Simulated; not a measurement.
# Fe2O2Cl2, PBE: a self-consistent calculation at fixed positions

Program: an electronic-structure code (development build), plane waves with its own PAW datasets. The cell matches entry 9009191 of the Crystallography Open Database, at 0.993 times its volume per atom.

## Input

Lengths are in Å, energies in eV and positions fractional. Keys for the starting density, mixing and convergence are left out.

```yaml
crystal:
  lattice:
    - [3.74169456, 0.0, 0.0]
    - [0.0, 3.29269121, 0.0]
    - [0.0, 0.0, 7.6330569]
  atoms:
    - { symbol: Fe, position: [0.0, 0.5, 0.097] }
    - { symbol: Fe, position: [0.5, 0.0, 0.903] }
    - { symbol: O, position: [0.0, 0.0, 0.917] }
    - { symbol: O, position: [0.5, 0.5, 0.083] }
    - { symbol: Cl, position: [0.0, 0.0, 0.305] }
    - { symbol: Cl, position: [0.5, 0.5, 0.695] }
kpoints:
  mp_grid: { grid: [5, 6, 3], shift: [0.5, 0.5, 0.5] }
magnetization:
  spin_polarized: true
scf:
  occupations: { method: gaussian, width: 0.0794 }
hamiltonian:
  pseudopotentials: { kind: paw }
  xc: pbe
total_charge: 1
basis:
  ecutwfc: 420
```

## Result

- Free energy: -12261.5635 eV per cell, -2043.5939 eV per atom (its zero depends on the PAW datasets)
- Energy extrapolated to zero smearing: -12261.5577 eV per cell
- Valence electrons: 57
- k-points at the start of the run: 45 (the crystal's symmetry wasn't imposed)
- Spin: collinear
- Total spin moment of the cell: about 0.0 μB

Electrons near each atom are the smooth valence density's integral over a sphere (radii in Å: Fe 1.40, O 0.95, Cl 1.28). The spheres may overlap, only waves up to 11 Å⁻¹ are summed, and the values aren't ionic charges. The spin moments are the program's own, from other spheres that don't overlap.

| Atom | Electrons | Spin moment, μB |
|---|---|---|
| Fe 1 | 16.01 | 2.95 |
| Fe 2 | 16.01 | -2.95 |
| O 3 | 5.64 | -0.06 |
| O 4 | 5.64 | 0.06 |
| Cl 5 | 6.10 | 0.22 |
| Cl 6 | 6.10 | -0.22 |

Long-wave Fourier components of the smooth valence density, as its integral over the cell times exp(-iG·r), in electrons:

| h k l | d, Å | Re | Im |
|---|---|---|---|
| 0 0 1 | 7.633 | 30.0 | 0.00 |
| 0 0 2 | 3.817 | 6.57 | 0.00 |
| 1 0 1 | 3.360 | 0.00 | -16.3 |
| 1 0 -1 | 3.360 | 0.00 | 16.3 |
| 0 1 1 | 3.023 | 0.00 | 10.7 |
| 0 1 -1 | 3.023 | 0.00 | -10.7 |
| 1 0 2 | 2.672 | 0.00 | -9.24 |
| 1 0 -2 | 2.672 | 0.00 | 9.24 |
| 0 0 3 | 2.544 | -0.78 | 0.00 |
| 0 1 2 | 2.493 | 0.00 | 28.5 |
| 0 1 -2 | 2.493 | 0.00 | -28.5 |
| 1 1 0 | 2.472 | -7.32 | 0.00 |
| 1 -1 0 | 2.472 | -7.32 | 0.00 |
| 1 1 1 | 2.352 | -10.8 | 0.00 |

This state isn't known to be the ground state.
